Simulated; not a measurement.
# O3VLa, LDA: a self-consistent calculation at fixed positions

Program: an electronic-structure code (development build), plane waves with its own PAW datasets. The cell is a known structure type with other elements put in, then strained and with its atoms displaced. It was generated, and needn't be a real material.

## Input

Lengths are in Å, energies in eV and positions fractional. Keys for the starting density, mixing and convergence are left out.

```yaml
crystal:
  lattice:
    - [3.828602, 0.094704, 0.02474]
    - [0.094704, 3.884602, 0.001552]
    - [0.02474, 0.001552, 3.849171]
  atoms:
    - { symbol: O, position: [0.474272, 0.545588, 0.021896] }
    - { symbol: O, position: [0.007823, 0.474342, 0.462812] }
    - { symbol: O, position: [0.488702, 0.009896, 0.508131] }
    - { symbol: V, position: [0.53066, 0.479209, 0.517736] }
    - { symbol: La, position: [0.997458, 0.977645, 0.956965] }
kpoints:
  mp_grid: { grid: [5, 5, 5], shift: [0.0, 0.0, 0.0] }
magnetization:
  spin_polarized: false
scf:
  occupations: { method: fermi_dirac, width: 0.0166 }
  lower_state_search: "off"
hamiltonian:
  pseudopotentials: { kind: paw }
  xc: lda
basis:
  ecutwfc: 420
```

## Result

- Free energy: -10609.2625 eV per cell, -2121.8525 eV per atom (its zero depends on the PAW datasets)
- Energy extrapolated to zero smearing: -10609.2607 eV per cell
- Valence electrons: 42
- k-points at the start of the run: 63
- Spin: not polarised

Electrons near each atom are the smooth valence density's integral over a sphere (radii in Å: O 0.95, V 1.40, La 1.40). The spheres may overlap, only waves up to 11 Å⁻¹ are summed, and the values aren't ionic charges.

| Atom | Electrons |
|---|---|
| O 1 | 5.72 |
| O 2 | 5.73 |
| O 3 | 5.73 |
| V 4 | 13.68 |
| La 5 | 8.23 |

Long-wave Fourier components of the smooth valence density, as its integral over the cell times exp(-iG·r), in electrons:

| h k l | d, Å | Re | Im |
|---|---|---|---|
| 0 1 0 | 3.881 | -8.72 | -0.14 |
| 0 0 1 | 3.849 | -9.05 | 1.02 |
| 1 0 0 | 3.825 | -8.76 | 0.52 |
| 1 1 0 | 2.794 | 7.09 | -0.99 |
| 0 1 1 | 2.733 | 6.74 | 5.36 |
| 0 1 -1 | 2.732 | 6.71 | 1.79 |
| 1 0 1 | 2.731 | 6.49 | -2.16 |
| 1 0 -1 | 2.696 | 7.00 | -1.02 |
| 1 -1 0 | 2.660 | 5.98 | -0.72 |
| 1 1 1 | 2.271 | 5.86 | 2.18 |
| 1 1 -1 | 2.251 | 6.13 | -0.74 |
| 1 -1 1 | 2.197 | 6.29 | 4.39 |
| 1 -1 -1 | 2.179 | 4.84 | 1.64 |
| 0 2 0 | 1.940 | 14.5 | 0.75 |

This state isn't known to be the ground state.
